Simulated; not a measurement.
# Rh4O2, PBE with spin-orbit coupling: a self-consistent calculation at fixed positions

Program: an electronic-structure code (development build), plane waves with its own PAW datasets. The cell is a known structure type with other elements put in, at an estimated volume. It was generated, and needn't be a real material.

## Input

Lengths are in Å, energies in eV and positions fractional. Keys for the starting density, mixing and convergence are left out.

```yaml
crystal:
  lattice:
    - [2.38377667, 2.38377667, 4.76755335]
    - [-2.38377667, 2.38377667, 0.0]
    - [2.38377667, 2.38377667, 0.0]
  atoms:
    - { symbol: Rh, position: [0.25, 0.0, 0.25], spin: 1, spin_axis: [0.70711, 0.70711, 0.0] }
    - { symbol: Rh, position: [0.75, 0.5, 0.25], spin: 1, spin_axis: [0.70711, 0.70711, 0.0] }
    - { symbol: Rh, position: [0.25, 0.5, 0.75], spin: 1, spin_axis: [0.70711, 0.70711, 0.0] }
    - { symbol: Rh, position: [0.75, 0.0, 0.75], spin: 1, spin_axis: [0.70711, 0.70711, 0.0] }
    - { symbol: O, position: [0.0, 0.0, 0.0] }
    - { symbol: O, position: [0.5, 0.5, 0.0] }
kpoints:
  mp_grid: { grid: [4, 5, 6], shift: [0.5, 0.5, 0.0] }
magnetization:
  noncollinear: true
  spin_orbit: true
scf:
  occupations: { method: fermi_dirac }
hamiltonian:
  pseudopotentials: { kind: paw_fr }
  xc: pbe
basis:
  ecutwfc: 420
```

## Result

- Free energy: -26736.4762 eV per cell, -4456.0794 eV per atom (its zero depends on the PAW datasets)
- Energy extrapolated to zero smearing: -26736.3936 eV per cell
- Valence electrons: 80
- k-points at the start of the run: 36
- Spin: spinor wavefunctions, with every site's spin moment under 0.01 μB

Electrons near each atom are the smooth valence density's integral over a sphere (radii in Å: Rh 1.40, O 0.95). The spheres may overlap, only waves up to 11 Å⁻¹ are summed, and the values aren't ionic charges.

| Atom | Electrons |
|---|---|
| Rh 1 | 17.52 |
| Rh 2 | 17.52 |
| Rh 3 | 17.52 |
| Rh 4 | 17.52 |
| O 5 | 5.94 |
| O 6 | 5.94 |

Long-wave Fourier components of the smooth valence density, as its integral over the cell times exp(-iG·r), in electrons:

| h k l | d, Å | Re | Im |
|---|---|---|---|
| 0 0 1 | 2.752 | 8.03 | 0.00 |
| 1 1 0 | 2.752 | 8.03 | 0.00 |
| 1 -1 0 | 2.752 | 8.03 | 0.00 |
| 2 0 1 | 2.752 | 8.03 | 0.00 |
| 2 0 0 | 2.384 | -26.9 | 0.00 |
| 1 1 1 | 2.384 | -26.9 | 0.00 |
| 1 -1 1 | 2.384 | -26.9 | 0.00 |
| 1 1 -1 | 1.686 | 24.5 | 0.00 |
| 1 -1 -1 | 1.686 | 24.5 | 0.00 |
| 3 1 1 | 1.686 | 24.5 | 0.00 |
| 3 -1 1 | 1.686 | 24.5 | 0.00 |
| 0 2 0 | 1.686 | 24.5 | 0.00 |
| 2 0 2 | 1.686 | 24.5 | 0.00 |
| 2 0 -1 | 1.438 | 3.34 | 0.00 |

This state isn't known to be the ground state.
